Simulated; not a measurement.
# O6Ho2H6, PBE: a self-consistent calculation at fixed positions

Program: an electronic-structure code (development build), plane waves with its own PAW datasets. The cell is strained, with displaced atoms. It was generated, and needn't be a real material.

## Input

Lengths are in Å, energies in eV and positions fractional. Keys for the starting density, mixing and convergence are left out.

```yaml
crystal:
  lattice:
    - [6.36258, -0.047671, -0.002106]
    - [-3.222574, 5.614941, 0.080724]
    - [-0.001194, 0.052165, 3.653763]
  atoms:
    - { symbol: O, position: [0.398258, 0.319083, 0.231483] }
    - { symbol: O, position: [0.082721, 0.392675, 0.772296] }
    - { symbol: O, position: [0.682882, 0.088725, 0.261644] }
    - { symbol: O, position: [0.595334, 0.673446, 0.737996] }
    - { symbol: O, position: [0.908435, 0.611457, 0.229368] }
    - { symbol: O, position: [0.313681, 0.933124, 0.750917] }
    - { symbol: Ho, position: [0.331668, 0.662729, 0.263032] }
    - { symbol: Ho, position: [0.682111, 0.361879, 0.770121] }
    - { symbol: H, position: [0.283849, 0.136614, 0.264892] }
    - { symbol: H, position: [0.146571, 0.281828, 0.749189] }
    - { symbol: H, position: [0.871202, 0.143877, 0.221404] }
    - { symbol: H, position: [0.731637, 0.860655, 0.739646] }
    - { symbol: H, position: [0.846561, 0.707749, 0.274932] }
    - { symbol: H, position: [0.129402, 0.857318, 0.728187] }
kpoints:
  mp_grid: { grid: [4, 3, 5], shift: [0.0, 0.5, 0.0] }
magnetization:
  spin_polarized: false
scf:
  occupations: { method: fermi_dirac }
  lower_state_search: "off"
hamiltonian:
  pseudopotentials: { kind: paw }
  xc: pbe
basis:
  ecutwfc: 420
```

## Result

- Free energy: -26142.0656 eV per cell, -1867.2904 eV per atom (its zero depends on the PAW datasets)
- Energy extrapolated to zero smearing: -26141.3265 eV per cell
- Valence electrons: 84
- k-points at the start of the run: 31
- Spin: not polarised

Electrons near each atom are the smooth valence density's integral over a sphere (radii in Å: O 0.95, Ho 1.40, H 0.66). The spheres may overlap, only waves up to 11 Å⁻¹ are summed, and the values aren't ionic charges.

| Atom | Electrons |
|---|---|
| O 1 | 5.77 |
| O 2 | 5.81 |
| O 3 | 5.71 |
| O 4 | 5.75 |
| O 5 | 5.91 |
| O 6 | 5.74 |
| Ho 7 | 18.74 |
| Ho 8 | 18.81 |
| H 9 | 0.90 |
| H 10 | 0.99 |
| H 11 | 0.83 |
| H 12 | 0.82 |
| H 13 | 1.23 |
| H 14 | 0.94 |

Long-wave Fourier components of the smooth valence density, as its integral over the cell times exp(-iG·r), in electrons:

| h k l | d, Å | Re | Im |
|---|---|---|---|
| 0 1 0 | 5.589 | -23.1 | 0.89 |
| 1 -1 0 | 5.565 | -17.2 | -1.53 |
| 1 0 0 | 5.494 | -18.5 | 0.74 |
| 0 0 1 | 3.653 | 1.73 | -0.06 |
| 1 -2 0 | 3.236 | 14.8 | 1.55 |
| 1 1 0 | 3.195 | 16.6 | -3.64 |
| 2 -1 0 | 3.181 | 17.5 | -0.41 |
| 0 1 1 | 3.098 | 13.0 | -4.68 |
| 1 -1 -1 | 3.074 | -16.6 | -3.95 |
| 1 0 1 | 3.061 | -14.9 | 2.98 |
| 1 -1 1 | 3.034 | 16.0 | -1.89 |
| 1 0 -1 | 3.023 | 16.5 | 0.52 |
| 0 1 -1 | 3.018 | -16.3 | -1.49 |
| 0 2 0 | 2.795 | -8.15 | 0.25 |

This state isn't known to be the ground state.
